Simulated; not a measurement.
# LuHf3Mn8, r2SCAN: a self-consistent calculation at fixed positions

Program: an electronic-structure code (development build), plane waves with its own PAW datasets. The cell is a crystal's, with a point defect. It was generated, and needn't be a real material.

## Input

Lengths are in Å, energies in eV and positions fractional. Keys for the starting density, mixing and convergence are left out.

```yaml
crystal:
  lattice:
    - [4.813311, 0.050893, 0.072914]
    - [-2.362581, 4.186133, 0.030738]
    - [0.119888, 0.127578, 8.076109]
  atoms:
    - { symbol: Lu, position: [0.33297, 0.648202, 0.070522] }
    - { symbol: Hf, position: [0.647854, 0.313177, 0.559341] }
    - { symbol: Hf, position: [0.34438, 0.67576, 0.441332] }
    - { symbol: Hf, position: [0.659183, 0.322422, 0.940899] }
    - { symbol: Mn, position: [0.845279, 0.660333, 0.252783] }
    - { symbol: Mn, position: [0.177756, 0.834791, 0.753703] }
    - { symbol: Mn, position: [0.327263, 0.169225, 0.249907] }
    - { symbol: Mn, position: [0.185739, 0.348767, 0.741414] }
    - { symbol: Mn, position: [0.833097, 0.164022, 0.259787] }
    - { symbol: Mn, position: [0.681636, 0.850875, 0.740757] }
    - { symbol: Mn, position: [0.996253, 0.006985, 0.008349] }
    - { symbol: Mn, position: [0.990166, 0.995619, 0.50231] }
kpoints:
  mp_grid: { grid: [4, 4, 3], shift: [0.5, 0.0, 0.0] }
magnetization:
  spin_polarized: false
scf:
  occupations: { method: fermi_dirac }
  lower_state_search: "off"
hamiltonian:
  pseudopotentials: { kind: paw }
  xc: r2scan
basis:
  ecutwfc: 500
```

## Result

- Free energy: -93173.0339 eV per cell, -7764.4195 eV per atom (its zero depends on the PAW datasets)
- Energy extrapolated to zero smearing: -93172.7939 eV per cell
- Valence electrons: 223
- k-points at the start of the run: 24
- Spin: not polarised

Electrons near each atom are the smooth valence density's integral over a sphere (radii in Å: Lu 1.40, Hf 1.40, Mn 1.40). The spheres may overlap, only waves up to 11 Å⁻¹ are summed, and the values aren't ionic charges.

| Atom | Electrons |
|---|---|
| Lu 1 | 23.34 |
| Hf 2 | 24.26 |
| Hf 3 | 24.25 |
| Hf 4 | 24.15 |
| Mn 5 | 15.15 |
| Mn 6 | 15.10 |
| Mn 7 | 15.18 |
| Mn 8 | 15.11 |
| Mn 9 | 15.23 |
| Mn 10 | 15.17 |
| Mn 11 | 15.06 |
| Mn 12 | 15.22 |

Long-wave Fourier components of the smooth valence density, as its integral over the cell times exp(-iG·r), in electrons:

| h k l | d, Å | Re | Im |
|---|---|---|---|
| 0 0 1 | 8.070 | -3.88 | -1.70 |
| 1 0 0 | 4.214 | -8.39 | -0.85 |
| 0 1 0 | 4.209 | -1.88 | -3.65 |
| 1 -1 0 | 4.141 | -3.74 | 2.43 |
| 0 0 2 | 4.035 | 9.54 | -3.65 |
| 1 0 1 | 3.801 | -2.35 | -3.31 |
| 0 1 1 | 3.781 | 2.38 | 0.17 |
| 1 -1 1 | 3.699 | 6.56 | -2.44 |
| 0 1 -1 | 3.685 | -8.88 | -4.58 |
| 1 0 -1 | 3.674 | 7.03 | 1.97 |
| 1 -1 -1 | 3.669 | -3.99 | -0.25 |
| 1 0 2 | 2.977 | -20.0 | 3.44 |
| 0 1 2 | 2.959 | -11.8 | -1.55 |
| 1 -1 2 | 2.905 | -8.58 | -3.38 |

This state isn't known to be the ground state.
